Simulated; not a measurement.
# Ba2In4Ir2, a composed functional: a self-consistent calculation at fixed positions

Program: an electronic-structure code (development build), plane waves with its own PAW datasets. The cell matches entry 7222797 of the Crystallography Open Database, at 0.986 times its volume per atom.

## Input

Lengths are in Å, energies in eV and positions fractional. Keys for the starting density, mixing and convergence are left out.

```yaml
crystal:
  lattice:
    - [4.412034, 0.0, 0.0]
    - [2.206017, -5.729275, 0.0]
    - [0.0, 0.0, -8.021881]
  atoms:
    - { symbol: Ba, position: [0.05421, 0.89158, 0.75] }
    - { symbol: Ba, position: [0.94579, 0.10842, 0.25] }
    - { symbol: In, position: [0.33619, 0.32762, 0.94503] }
    - { symbol: In, position: [0.66381, 0.67238, 0.44503] }
    - { symbol: In, position: [0.66381, 0.67238, 0.05497] }
    - { symbol: In, position: [0.33619, 0.32762, 0.55497] }
    - { symbol: Ir, position: [0.78136, 0.43728, 0.75] }
    - { symbol: Ir, position: [0.21864, 0.56272, 0.25] }
kpoints:
  mp_grid: { grid: [3, 2, 1], shift: [0, 0, 0] }
magnetization:
  spin_polarized: false
scf:
  occupations: { method: gaussian, width: 0.2488 }
hamiltonian:
  pseudopotentials: { kind: paw }
  xc:
    exchange: pbe
    correlation: pbe
    exx: { coeff: 0.257, omega: 0.198 }
basis:
  ecutwfc: 420
```

## Result

The hybrid ran on the mesh above. Its free energy and density were then corrected to a 5×3×3 mesh, by adding the change that a PBE run showed between the two meshes.

- Free energy: -58194.0576 eV per cell, -7274.2572 eV per atom (its zero depends on the PAW datasets)
- Valence electrons: 106
- k-points at the start of the run: 4
- Spin: not polarised

Electrons near each atom are the smooth valence density's integral over a sphere (radii in Å: Ba 1.40, In 1.40, Ir 1.40). The spheres may overlap, only waves up to 11 Å⁻¹ are summed, and the values aren't ionic charges.

| Atom | Electrons |
|---|---|
| Ba 1 | 7.41 |
| Ba 2 | 7.41 |
| In 3 | 11.55 |
| In 4 | 11.55 |
| In 5 | 11.55 |
| In 6 | 11.55 |
| Ir 7 | 16.03 |
| Ir 8 | 16.03 |

Long-wave Fourier components of the smooth valence density, as its integral over the cell times exp(-iG·r), in electrons:

| h k l | d, Å | Re | Im |
|---|---|---|---|
| 0 1 0 | 5.729 | -36.6 | 0.00 |
| 0 1 1 | 4.662 | 14.9 | 0.00 |
| 0 1 -1 | 4.662 | -14.9 | 0.00 |
| 1 0 0 | 4.117 | -4.49 | 0.00 |
| 1 1 0 | 4.117 | -4.49 | 0.00 |
| 0 0 2 | 4.011 | -6.91 | 0.00 |
| 1 0 1 | 3.663 | -9.97 | 0.00 |
| 1 0 -1 | 3.663 | 9.97 | 0.00 |
| 1 1 1 | 3.663 | 9.97 | 0.00 |
| 1 1 -1 | 3.663 | -9.97 | 0.00 |
| 0 1 2 | 3.286 | 2.27 | 0.00 |
| 0 1 -2 | 3.286 | 2.27 | 0.00 |
| 1 2 0 | 2.888 | 21.7 | 0.00 |
| 1 -1 0 | 2.888 | 21.7 | 0.00 |

This state isn't known to be the ground state.
